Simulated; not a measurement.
# Na4I4, a composed functional: a self-consistent calculation at fixed positions

Program: an electronic-structure code (development build), plane waves with its own PAW datasets. The cell is a known structure type with other elements put in, at an estimated volume, with no exact symmetry. It was generated, and needn't be a real material.

## Input

Lengths are in Å, energies in eV and positions fractional. Keys for the starting density, mixing and convergence are left out.

```yaml
crystal:
  lattice:
    - [4.5313177, 0.00399219, 0.00043153]
    - [0.00680526, 7.72863916, 7.8e-05]
    - [-0.00162889, -2.64924208, 7.38537185]
  atoms:
    - { symbol: Na, position: [0.037208, 0.765599, 0.250235] }
    - { symbol: Na, position: [0.526676, 0.78097, 0.754327] }
    - { symbol: Na, position: [0.013676, 0.235377, 0.748413] }
    - { symbol: Na, position: [0.525567, 0.24572, 0.255518] }
    - { symbol: I, position: [0.535847, 0.492295, 0.989053] }
    - { symbol: I, position: [0.028468, 0.493765, 0.490132] }
    - { symbol: I, position: [0.01705, 0.999908, 0.02123] }
    - { symbol: I, position: [0.535336, 0.011806, 0.513421] }
kpoints:
  mp_grid: { grid: [4, 3, 3], shift: [0.0, 0.5, 0.0] }
magnetization:
  spin_polarized: false
scf:
  occupations: { method: fermi_dirac }
  lower_state_search: "off"
hamiltonian:
  pseudopotentials: { kind: paw }
  xc: { exchange: { b88: 0.6, pbe: 0.4 }, correlation: lda }
basis:
  ecutwfc: 420
```

## Result

- Free energy: -36355.2791 eV per cell, -4544.4099 eV per atom (its zero depends on the PAW datasets)
- Energy extrapolated to zero smearing: -36355.2791 eV per cell
- Valence electrons: 104
- k-points at the start of the run: 19
- Spin: not polarised

Electrons near each atom are the smooth valence density's integral over a sphere (radii in Å: Na 1.40, I 1.40). The spheres may overlap, only waves up to 11 Å⁻¹ are summed, and the values aren't ionic charges.

| Atom | Electrons |
|---|---|
| Na 1 | 8.21 |
| Na 2 | 8.20 |
| Na 3 | 8.22 |
| Na 4 | 8.22 |
| I 5 | 15.20 |
| I 6 | 15.20 |
| I 7 | 15.23 |
| I 8 | 15.23 |

Long-wave Fourier components of the smooth valence density, as its integral over the cell times exp(-iG·r), in electrons:

| h k l | d, Å | Re | Im |
|---|---|---|---|
| 0 0 1 | 7.385 | -0.24 | -0.65 |
| 0 1 0 | 7.275 | 3.28 | -2.66 |
| 0 1 -1 | 6.368 | -0.20 | 1.08 |
| 1 0 0 | 4.531 | 0.35 | 2.20 |
| 0 1 1 | 4.481 | 0.18 | 1.87 |
| 1 0 1 | 3.863 | -1.82 | -3.10 |
| 1 0 -1 | 3.862 | 1.85 | 4.95 |
| 0 1 -2 | 3.861 | -3.31 | 6.62 |
| 1 1 0 | 3.849 | 1.19 | 1.85 |
| 1 -1 0 | 3.843 | -1.35 | -0.10 |
| 0 2 -1 | 3.813 | 0.46 | 2.14 |
| 1 1 -1 | 3.694 | 19.1 | -2.07 |
| 0 0 2 | 3.693 | 18.4 | -1.28 |
| 1 -1 1 | 3.690 | 18.4 | -6.15 |

This state isn't known to be the ground state.
